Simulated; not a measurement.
# HoSi2Mn2, a composed functional: a self-consistent calculation at fixed positions

Program: an electronic-structure code (development build), plane waves with its own PAW datasets. The cell is strained, with displaced atoms. It was generated, and needn't be a real material.

## Input

Lengths are in Å, energies in eV and positions fractional. Keys for the starting density, mixing and convergence are left out.

```yaml
crystal:
  lattice:
    - [0.000509, 3.928123, 0.001269]
    - [3.92287, 0.000509, 0.003148]
    - [1.957492, 1.962624, -5.226578]
  atoms:
    - { symbol: Ho, position: [0.005473, 0.895934, 0.007929] }
    - { symbol: Si, position: [0.360968, 0.388165, 0.263565] }
    - { symbol: Si, position: [0.653851, 0.674111, 0.756419] }
    - { symbol: Mn, position: [0.714014, 0.229496, 0.52746] }
    - { symbol: Mn, position: [0.231182, 0.725855, 0.508005] }
kpoints:
  mp_grid: { grid: [5, 5, 4], shift: [0.0, 0.0, 0.0] }
magnetization:
  spin_polarized: false
scf:
  occupations: { method: tetrahedron }
hamiltonian:
  pseudopotentials: { kind: paw }
  xc: { exchange: r2scan, correlation: pbesol }
basis:
  ecutwfc: 500
```

## Result

- Free energy: -20437.1969 eV per cell, -4087.4394 eV per atom (its zero depends on the PAW datasets)
- Valence electrons: 59
- k-points at the start of the run: 51
- Spin: not polarised

Electrons near each atom are the smooth valence density's integral over a sphere (radii in Å: Ho 1.40, Si 1.40, Mn 1.40). The spheres may overlap, only waves up to 11 Å⁻¹ are summed, and the values aren't ionic charges.

| Atom | Electrons |
|---|---|
| Ho 1 | 18.99 |
| Si 2 | 3.84 |
| Si 3 | 4.04 |
| Mn 4 | 14.92 |
| Mn 5 | 14.91 |

Long-wave Fourier components of the smooth valence density, as the integral over the cell of the density times exp(-iG·r), in electrons:

| h k l | d, Å | Re | Im |
|---|---|---|---|
| 0 0 1 | 5.229 | -8.68 | 2.08 |
| 1 0 0 | 3.678 | 11.9 | -0.65 |
| 1 0 1 | 3.676 | 12.3 | -1.00 |
| 0 1 0 | 3.675 | 9.74 | 9.81 |
| 0 1 1 | 3.671 | 11.7 | 9.54 |
| 1 1 1 | 2.776 | -7.04 | 2.33 |
| 1 -1 0 | 2.775 | -8.16 | -8.48 |
| 0 0 2 | 2.614 | 29.0 | -5.18 |
| 1 0 -1 | 2.608 | 15.4 | 0.79 |
| 0 1 -1 | 2.608 | 9.49 | 7.46 |
| 1 0 2 | 2.606 | 14.2 | -1.86 |
| 0 1 2 | 2.604 | 8.69 | 6.28 |
| 1 1 0 | 2.454 | 26.2 | 12.4 |
| 1 -1 1 | 2.452 | 26.5 | -9.20 |

This state isn't known to be the ground state. Spin polarisation was switched off, and a magnetic state may lie much lower.
